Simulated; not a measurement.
# Sn2H8, PBEsol: a self-consistent calculation at fixed positions

Program: an electronic-structure code (development build), plane waves with its own PAW datasets. The cell is a slab in vacuum. It was generated, and needn't be a real material.

## Input

Lengths are in Å, energies in eV and positions fractional. Keys for the starting density, mixing and convergence are left out.

```yaml
crystal:
  lattice:
    - [5.005069, 0.0, 0.0]
    - [2.239395, -4.160619, 0.0]
    - [0.0, 0.0, 17.842747]
  atoms:
    - { symbol: Sn, position: [0.697859, 0.554113, 0.321832] }
    - { symbol: Sn, position: [0.252119, 0.932263, 0.111059] }
    - { symbol: H, position: [0.403436, 0.915633, 0.33658] }
    - { symbol: H, position: [0.025209, 0.612504, 0.294031] }
    - { symbol: H, position: [0.535495, 0.5754, 0.08399] }
    - { symbol: H, position: [0.959102, 0.855228, 0.123836] }
    - { symbol: H, position: [0.622685, 0.37436, 0.242123] }
    - { symbol: H, position: [0.822253, 0.267766, 0.387539] }
    - { symbol: H, position: [0.332853, 0.091305, 0.180904] }
    - { symbol: H, position: [0.136168, 0.219943, 0.029902] }
kpoints:
  mp_grid: { grid: [4, 4, 1], shift: [0.5, 0.5, 0.0] }
magnetization:
  spin_polarized: false
scf:
  occupations: { method: fermi_dirac }
  lower_state_search: "off"
hamiltonian:
  pseudopotentials: { kind: paw }
  xc: pbesol
basis:
  ecutwfc: 420
```

## Result

- Free energy: -12021.4026 eV per cell, -1202.1403 eV per atom (its zero depends on the PAW datasets)
- Energy extrapolated to zero smearing: -12021.4026 eV per cell
- Valence electrons: 36
- k-points at the start of the run: 8
- Spin: not polarised

Electrons near each atom are the smooth valence density's integral over a sphere (radii in Å: Sn 1.40, H 0.66). The spheres may overlap, only waves up to 11 Å⁻¹ are summed, and the values aren't ionic charges.

| Atom | Electrons |
|---|---|
| Sn 1 | 12.56 |
| Sn 2 | 12.65 |
| H 3 | 0.66 |
| H 4 | 0.59 |
| H 5 | 0.66 |
| H 6 | 0.66 |
| H 7 | 0.61 |
| H 8 | 0.66 |
| H 9 | 0.69 |
| H 10 | 0.58 |

Long-wave Fourier components of the smooth valence density, as its integral over the cell times exp(-iG·r), in electrons:

| h k l | d, Å | Re | Im |
|---|---|---|---|
| 0 0 1 | 17.843 | 6.04 | -26.9 |
| 0 0 2 | 8.921 | -7.06 | -3.28 |
| 0 0 3 | 5.948 | 6.84 | -8.81 |
| 0 0 4 | 4.461 | -13.2 | -15.5 |
| 1 0 0 | 4.407 | -3.45 | -0.79 |
| 1 0 1 | 4.279 | 3.58 | -9.77 |
| 1 0 -1 | 4.279 | -0.78 | -16.4 |
| 1 1 0 | 4.168 | 4.32 | -20.9 |
| 0 1 0 | 4.161 | -0.29 | 6.89 |
| 1 1 1 | 4.059 | -12.5 | -5.57 |
| 1 1 -1 | 4.059 | 18.4 | -0.13 |
| 0 1 1 | 4.052 | 16.7 | 4.41 |
| 0 1 -1 | 4.052 | 5.65 | -0.87 |
| 1 0 2 | 3.951 | -15.2 | -9.86 |

This state isn't known to be the ground state.
